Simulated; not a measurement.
# In, r2SCAN: a self-consistent calculation at fixed positions

Program: an electronic-structure code (development build), plane waves with its own PAW datasets. The system is an isolated atom, molecule or cluster in a periodic box.

## Input

Lengths are in Å, energies in eV and positions fractional. Keys for the starting density, mixing and convergence are left out.

```yaml
crystal:
  lattice:
    - [9.107167, 0.0, 0.0]
    - [0.0, 11.229743, 0.0]
    - [0.0, 0.0, 10.794633]
  atoms:
    - { symbol: In, position: [0.944903, 0.42883, 0.332753] }
kpoints:
  mp_grid: { grid: [1, 1, 1], shift: [0.0, 0.0, 0.0] }
magnetization:
  spin_polarized: false
scf:
  occupations: { method: fermi_dirac }
  lower_state_search: "off"
hamiltonian:
  pseudopotentials: { kind: paw }
  xc: r2scan
basis:
  ecutwfc: 500
```

## Result

- Free energy: -5609.1851 eV per cell, -5609.1851 eV per atom (its zero depends on the PAW datasets)
- Energy extrapolated to zero smearing: -5609.0519 eV per cell
- Valence electrons: 13
- k-points at the start of the run: 1
- Spin: not polarised

Electrons near each atom are the smooth valence density's integral over a sphere (radii in Å: In 1.40). The spheres may overlap, only waves up to 11 Å⁻¹ are summed, and the values aren't ionic charges.

| Atom | Electrons |
|---|---|
| In 1 | 11.23 |

Long-wave Fourier components of the smooth valence density, as its integral over the cell times exp(-iG·r), in electrons:

| h k l | d, Å | Re | Im |
|---|---|---|---|
| 0 1 0 | 11.230 | -11.1 | -5.33 |
| 0 0 1 | 10.795 | -6.10 | -10.7 |
| 1 0 0 | 9.107 | 11.4 | 4.09 |
| 0 1 1 | 7.782 | 0.85 | 11.7 |
| 0 1 -1 | 7.782 | 9.62 | -6.63 |
| 1 1 0 | 7.073 | -8.06 | -8.19 |
| 1 -1 0 | 7.073 | -11.4 | 1.16 |
| 1 0 1 | 6.961 | -1.98 | -11.3 |
| 1 0 -1 | 6.961 | -8.72 | 7.42 |
| 1 1 1 | 5.916 | -2.95 | 10.5 |
| 1 1 -1 | 5.916 | 10.6 | -2.79 |
| 1 -1 1 | 5.916 | 6.37 | 8.90 |
| 1 -1 -1 | 5.916 | 4.45 | -9.99 |
| 0 2 0 | 5.615 | 6.70 | 8.35 |

This state isn't known to be the ground state.
